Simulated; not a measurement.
# Si4Rh4, PBE0: a self-consistent calculation at fixed positions

Program: an electronic-structure code (development build), plane waves with its own PAW datasets. The cell is a known structure type with other elements put in, at an estimated volume. It was generated, and needn't be a real material.

## Input

Lengths are in Å, energies in eV and positions fractional. Keys for the starting density, mixing and convergence are left out.

```yaml
crystal:
  lattice:
    - [3.841995, 0.0, 0.0]
    - [0.0, 3.350781, 0.0]
    - [0.0, 0.0, 9.46464]
  atoms:
    - { symbol: Si, position: [0.106, 0.25, 0.879] }
    - { symbol: Si, position: [0.394, 0.25, 0.379] }
    - { symbol: Si, position: [0.606, 0.75, 0.621] }
    - { symbol: Si, position: [0.894, 0.75, 0.121] }
    - { symbol: Rh, position: [0.503, 0.25, 0.148] }
    - { symbol: Rh, position: [0.997, 0.25, 0.648] }
    - { symbol: Rh, position: [0.003, 0.75, 0.352] }
    - { symbol: Rh, position: [0.497, 0.75, 0.852] }
kpoints:
  mp_grid: { grid: [4, 4, 1], shift: [0, 0, 0] }
magnetization:
  spin_polarized: false
scf:
  occupations: { method: fermi_dirac }
hamiltonian:
  pseudopotentials: { kind: paw }
  xc: pbe0
basis:
  ecutwfc: 420
```

## Result

The hybrid ran on the mesh above. Its free energy and density were then corrected to a 5×5×2 mesh, by adding the change that a PBE run showed between the two meshes.

- Free energy: -28165.0839 eV per cell, -3520.6355 eV per atom (its zero depends on the PAW datasets)
- Valence electrons: 84
- k-points at the start of the run: 9
- Spin: not polarised

Electrons near each atom are the smooth valence density's integral over a sphere (radii in Å: Si 1.40, Rh 1.40). The spheres may overlap, only waves up to 11 Å⁻¹ are summed, and the values aren't ionic charges.

| Atom | Electrons |
|---|---|
| Si 1 | 3.81 |
| Si 2 | 3.81 |
| Si 3 | 3.81 |
| Si 4 | 3.81 |
| Rh 5 | 16.60 |
| Rh 6 | 16.60 |
| Rh 7 | 16.60 |
| Rh 8 | 16.60 |

Long-wave Fourier components of the smooth valence density, as its integral over the cell times exp(-iG·r), in electrons:

| h k l | d, Å | Re | Im |
|---|---|---|---|
| 0 0 2 | 4.732 | -15.7 | 0.00 |
| 1 0 1 | 3.560 | -25.7 | 0.00 |
| 1 0 -1 | 3.560 | -25.7 | 0.00 |
| 1 0 2 | 2.983 | 3.69 | 0.00 |
| 1 0 -2 | 2.983 | -3.69 | 0.00 |
| 0 1 2 | 2.735 | -35.0 | 0.00 |
| 0 1 -2 | 2.735 | 35.0 | 0.00 |
| 1 1 0 | 2.525 | -0.46 | 0.00 |
| 1 -1 0 | 2.525 | 0.46 | 0.00 |
| 1 1 1 | 2.440 | 28.9 | 0.00 |
| 1 1 -1 | 2.440 | -28.9 | 0.00 |
| 1 -1 1 | 2.440 | -28.9 | 0.00 |
| 1 -1 -1 | 2.440 | 28.9 | 0.00 |
| 1 0 3 | 2.438 | 31.9 | 0.00 |

This state isn't known to be the ground state.
